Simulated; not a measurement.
# Rh4Sr4As4, a composed functional: a self-consistent calculation at fixed positions

Program: an electronic-structure code (development build), plane waves with its own PAW datasets. The cell is a known structure type with other elements put in, then strained and with its atoms displaced. It was generated, and needn't be a real material.

## Input

Lengths are in Å, energies in eV and positions fractional. Keys for the starting density, mixing and convergence are left out.

```yaml
crystal:
  lattice:
    - [6.950128, -0.066878, -0.112341]
    - [-0.040292, 4.247912, -0.005853]
    - [-0.131035, -0.011332, 8.695958]
  atoms:
    - { symbol: Rh, position: [0.873346, 0.271951, 0.08973] }
    - { symbol: Rh, position: [0.632546, 0.74633, 0.568196] }
    - { symbol: Rh, position: [0.319276, 0.253969, 0.420948] }
    - { symbol: Rh, position: [0.07536, 0.708189, 0.92395] }
    - { symbol: Sr, position: [0.986712, 0.252707, 0.685634] }
    - { symbol: Sr, position: [0.537731, 0.742562, 0.171818] }
    - { symbol: Sr, position: [0.452175, 0.242218, 0.811953] }
    - { symbol: Sr, position: [0.044985, 0.730447, 0.307058] }
    - { symbol: As, position: [0.2374, 0.308725, 0.112958] }
    - { symbol: As, position: [0.247429, 0.724104, 0.622967] }
    - { symbol: As, position: [0.743955, 0.287971, 0.354219] }
    - { symbol: As, position: [0.797056, 0.779033, 0.861336] }
kpoints:
  mp_grid: { grid: [3, 4, 2], shift: [0.0, 0.5, 0.0] }
magnetization:
  spin_polarized: false
scf:
  occupations: { method: fermi_dirac, width: 0.0115 }
  lower_state_search: "off"
hamiltonian:
  pseudopotentials: { kind: paw }
  xc: { exchange: { slater: 0.33, pbe: 0.67 }, correlation: pbesol }
basis:
  ecutwfc: 420
```

## Result

- Free energy: -58727.7901 eV per cell, -4893.9825 eV per atom (its zero depends on the PAW datasets)
- Energy extrapolated to zero smearing: -58727.7879 eV per cell
- Valence electrons: 168
- k-points at the start of the run: 12
- Spin: not polarised

Electrons near each atom are the smooth valence density's integral over a sphere (radii in Å: Rh 1.40, Sr 1.40, As 1.40). The spheres may overlap, only waves up to 11 Å⁻¹ are summed, and the values aren't ionic charges.

| Atom | Electrons |
|---|---|
| Rh 1 | 16.21 |
| Rh 2 | 15.95 |
| Rh 3 | 16.03 |
| Rh 4 | 16.64 |
| Sr 5 | 8.27 |
| Sr 6 | 8.18 |
| Sr 7 | 8.14 |
| Sr 8 | 8.27 |
| As 9 | 14.21 |
| As 10 | 14.14 |
| As 11 | 14.08 |
| As 12 | 14.73 |

Long-wave Fourier components of the smooth valence density, as its integral over the cell times exp(-iG·r), in electrons:

| h k l | d, Å | Re | Im |
|---|---|---|---|
| 0 0 1 | 8.693 | 1.09 | -1.71 |
| 1 0 0 | 6.947 | 12.8 | -1.31 |
| 1 0 -1 | 5.511 | 26.1 | 2.73 |
| 1 0 1 | 5.346 | 26.6 | 6.85 |
| 0 0 2 | 4.346 | 8.78 | -1.91 |
| 0 1 0 | 4.247 | -13.9 | 0.37 |
| 0 1 -1 | 3.821 | 32.1 | -7.25 |
| 0 1 1 | 3.811 | -36.9 | 4.22 |
| 1 0 -2 | 3.737 | 11.7 | -10.3 |
| 1 -1 0 | 3.655 | 2.00 | 3.88 |
| 1 0 2 | 3.634 | -11.0 | 0.21 |
| 1 1 0 | 3.593 | -10.2 | 7.19 |
| 2 0 0 | 3.473 | -24.7 | 1.20 |
| 1 -1 -1 | 3.386 | -4.68 | -5.22 |

This state isn't known to be the ground state.
